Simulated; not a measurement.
# S6P2Rb2, a composed functional: a self-consistent calculation at fixed positions

Program: an electronic-structure code (development build), plane waves with its own PAW datasets. The cell is a known structure type with other elements put in, at an estimated volume, with no exact symmetry. It was generated, and needn't be a real material.

## Input

Lengths are in Å, energies in eV and positions fractional. Keys for the starting density, mixing and convergence are left out.

```yaml
crystal:
  lattice:
    - [-0.00590011, 7.24485191, 0.0175145]
    - [4.15700887, -3.61436077, 4.71183184]
    - [4.13900621, 3.60757072, -4.70118774]
  atoms:
    - { symbol: S, position: [0.493317, 0.296814, 0.306282] }
    - { symbol: S, position: [0.489851, 0.692874, 0.695785] }
    - { symbol: P, position: [0.335309, 0.331893, 0.661161] }
    - { symbol: P, position: [0.658246, 0.657037, 0.338531] }
    - { symbol: Rb, position: [0.000672, 0.733668, 0.729027] }
    - { symbol: Rb, position: [0.008048, 0.270359, 0.262287] }
    - { symbol: S, position: [0.46412, 0.215899, 0.782516] }
    - { symbol: S, position: [0.97849, 0.221665, 0.770725] }
    - { symbol: S, position: [0.532675, 0.784383, 0.225969] }
    - { symbol: S, position: [0.006445, 0.771816, 0.235194] }
kpoints:
  mp_grid: { grid: [3, 3, 3], shift: [0.0, 0.5, 0.0] }
magnetization:
  spin_polarized: false
scf:
  occupations: { method: fermi_dirac, width: 0.1022 }
  lower_state_search: "off"
hamiltonian:
  pseudopotentials: { kind: paw }
  xc: { exchange: { rpbe: 0.13, pbe: 0.87 }, correlation: pbe }
basis:
  ecutwfc: 420
```

## Result

- Free energy: -13470.0718 eV per cell, -1347.0072 eV per atom (its zero depends on the PAW datasets)
- Energy extrapolated to zero smearing: -13470.0713 eV per cell
- Valence electrons: 64
- k-points at the start of the run: 14
- Spin: not polarised

Electrons near each atom are the smooth valence density's integral over a sphere (radii in Å: S 1.32, P 1.39, Rb 1.40). The spheres may overlap, only waves up to 11 Å⁻¹ are summed, and the values aren't ionic charges.

| Atom | Electrons |
|---|---|
| S 1 | 5.33 |
| S 2 | 5.32 |
| P 3 | 5.04 |
| P 4 | 5.11 |
| Rb 5 | 7.45 |
| Rb 6 | 7.45 |
| S 7 | 5.29 |
| S 8 | 5.34 |
| S 9 | 5.30 |
| S 10 | 5.39 |

Long-wave Fourier components of the smooth valence density, as the integral over the cell of the density times exp(-iG·r), in electrons:

| h k l | d, Å | Re | Im |
|---|---|---|---|
| 0 1 0 | 6.237 | -5.06 | -0.18 |
| 0 0 1 | 6.221 | -5.98 | -0.08 |
| 1 0 0 | 5.759 | 0.81 | -0.59 |
| 1 -1 1 | 5.732 | 0.71 | -0.13 |
| 1 -1 0 | 5.461 | 9.43 | 0.04 |
| 1 0 1 | 5.452 | 9.22 | 0.31 |
| 0 1 -1 | 4.715 | 1.74 | -0.80 |
| 0 1 1 | 4.148 | 3.89 | -0.32 |
| 2 -1 1 | 3.622 | 7.18 | -0.04 |
| 1 1 0 | 3.576 | -2.39 | 0.22 |
| 1 0 -1 | 3.572 | -1.87 | 0.13 |
| 1 -2 1 | 3.566 | -0.76 | 0.02 |
| 1 -1 2 | 3.557 | -0.31 | -0.06 |
| 1 1 1 | 3.366 | -6.38 | 0.77 |

This state isn't known to be the ground state.
